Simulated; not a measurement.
# HTe, a composed functional: a self-consistent calculation at fixed positions

Program: an electronic-structure code (development build), plane waves with its own PAW datasets. The cell is a known structure type with other elements put in, then strained and with its atoms displaced. It was generated, and needn't be a real material.

## Input

Lengths are in Å, energies in eV and positions fractional. Keys for the starting density, mixing and convergence are left out.

```yaml
crystal:
  lattice:
    - [0.01963, 2.755458, 2.691062]
    - [2.747459, 0.003077, 2.707614]
    - [2.785629, 2.81018, -0.035092]
  atoms:
    - { symbol: H, position: [0.988968, 0.995276, 0.012693] }
    - { symbol: Te, position: [0.490187, 0.497542, 0.518929] }
kpoints:
  mp_grid: { grid: [6, 6, 6], shift: [0.0, 0.5, 0.5] }
magnetization:
  spin_polarized: false
scf:
  occupations: { method: fermi_dirac, width: 0.0587 }
  lower_state_search: "off"
hamiltonian:
  pseudopotentials: { kind: paw }
  xc: { exchange: { rpbe: 0.89, b88: 0.11 }, correlation: lyp }
basis:
  ecutwfc: 420
```

## Result

- Free energy: -6999.6367 eV per cell, -3499.8184 eV per atom (its zero depends on the PAW datasets)
- Energy extrapolated to zero smearing: -6999.6279 eV per cell
- Valence electrons: 17
- k-points at the start of the run: 108
- Spin: not polarised

Electrons near each atom are the smooth valence density's integral over a sphere (radii in Å: H 0.66, Te 1.40). The spheres may overlap, only waves up to 11 Å⁻¹ are summed, and the values aren't ionic charges.

| Atom | Electrons |
|---|---|
| H 1 | 0.48 |
| Te 2 | 13.80 |

Long-wave Fourier components of the smooth valence density, as its integral over the cell times exp(-iG·r), in electrons:

| h k l | d, Å | Re | Im |
|---|---|---|---|
| 0 0 1 | 3.226 | -9.14 | 1.12 |
| 1 1 1 | 3.171 | -9.08 | 0.42 |
| 0 1 0 | 3.167 | -9.09 | -0.13 |
| 1 0 0 | 3.142 | -9.01 | -0.55 |
| 1 0 1 | 2.780 | 9.26 | -0.50 |
| 0 1 1 | 2.756 | 9.16 | -0.92 |
| 1 1 0 | 2.716 | 9.05 | 0.71 |
| 1 1 2 | 1.978 | 6.17 | -0.96 |
| 0 1 -1 | 1.962 | 6.12 | 0.82 |
| 1 0 -1 | 1.941 | 5.99 | 1.08 |
| 1 -1 0 | 1.937 | 6.07 | 0.28 |
| 1 2 1 | 1.929 | 6.04 | -0.13 |
| 2 1 1 | 1.925 | 6.01 | 0.14 |
| 1 0 2 | 1.691 | -4.41 | 0.81 |

This state isn't known to be the ground state.
